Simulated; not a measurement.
# Fe2O6La2, r2SCAN: a self-consistent calculation at fixed positions

Program: an electronic-structure code (development build), plane waves with its own PAW datasets. The cell is a known structure type with other elements put in, at an estimated volume. It was generated, and needn't be a real material.

## Input

Lengths are in Å, energies in eV and positions fractional. Keys for the starting density, mixing and convergence are left out.

```yaml
crystal:
  lattice:
    - [0.0, 3.94742637, 3.94742637]
    - [3.94742637, 0.0, 3.94742637]
    - [3.94742637, 3.94742637, 0.0]
  atoms:
    - { symbol: Fe, position: [0.0, 0.0, 0.0], spin: 5.0 }
    - { symbol: Fe, position: [0.5, 0.5, 0.5], spin: -5.0 }
    - { symbol: O, position: [0.75, 0.25, 0.25] }
    - { symbol: O, position: [0.25, 0.75, 0.75] }
    - { symbol: O, position: [0.25, 0.75, 0.25] }
    - { symbol: O, position: [0.75, 0.25, 0.75] }
    - { symbol: O, position: [0.25, 0.25, 0.75] }
    - { symbol: O, position: [0.75, 0.75, 0.25] }
    - { symbol: La, position: [0.25, 0.25, 0.25] }
    - { symbol: La, position: [0.75, 0.75, 0.75] }
kpoints:
  mp_grid: { grid: [4, 4, 4], shift: [0.0, 0.0, 0.0] }
magnetization:
  spin_polarized: true
scf:
  occupations: { method: fermi_dirac }
hamiltonian:
  pseudopotentials: { kind: paw }
  xc: r2scan
basis:
  ecutwfc: 500
```

## Result

- Free energy: -24924.2217 eV per cell, -2492.4222 eV per atom (its zero depends on the PAW datasets)
- Energy extrapolated to zero smearing: -24924.2215 eV per cell
- Valence electrons: 90
- k-points at the start of the run: 8
- Spin: collinear
- Total spin moment of the cell: about 0.0 μB

Electrons near each atom are the smooth valence density's integral over a sphere (radii in Å: Fe 1.40, O 0.95, La 1.40). The spheres may overlap, only waves up to 11 Å⁻¹ are summed, and the values aren't ionic charges. The spin moments are the program's own, from other spheres that don't overlap.

| Atom | Electrons | Spin moment, μB |
|---|---|---|
| Fe 1 | 16.22 | 3.77 |
| Fe 2 | 16.22 | -3.77 |
| O 3 | 5.74 | 0.00 |
| O 4 | 5.74 | 0.00 |
| O 5 | 5.74 | 0.00 |
| O 6 | 5.74 | 0.00 |
| O 7 | 5.74 | 0.00 |
| O 8 | 5.74 | 0.00 |
| La 9 | 8.01 | 0.00 |
| La 10 | 8.01 | 0.00 |

Long-wave Fourier components of the smooth valence density, as the integral over the cell of the density times exp(-iG·r), in electrons:

| h k l | d, Å | Re | Im |
|---|---|---|---|
| 0 1 1 | 3.947 | 24.3 | 0.00 |
| 1 0 1 | 3.947 | 24.3 | 0.00 |
| 1 1 0 | 3.947 | 24.3 | 0.00 |
| 0 1 -1 | 2.791 | 19.8 | 0.00 |
| 1 0 -1 | 2.791 | 19.8 | 0.00 |
| 1 1 2 | 2.791 | 19.8 | 0.00 |
| 1 2 1 | 2.791 | 19.8 | 0.00 |
| 1 -1 0 | 2.791 | 19.8 | 0.00 |
| 2 1 1 | 2.791 | 19.8 | 0.00 |
| 0 0 2 | 2.279 | -7.26 | 0.00 |
| 0 2 0 | 2.279 | -7.26 | 0.00 |
| 2 0 0 | 2.279 | -7.26 | 0.00 |
| 2 2 2 | 2.279 | -7.26 | 0.00 |
| 0 2 2 | 1.974 | 37.0 | 0.00 |

This state isn't known to be the ground state.
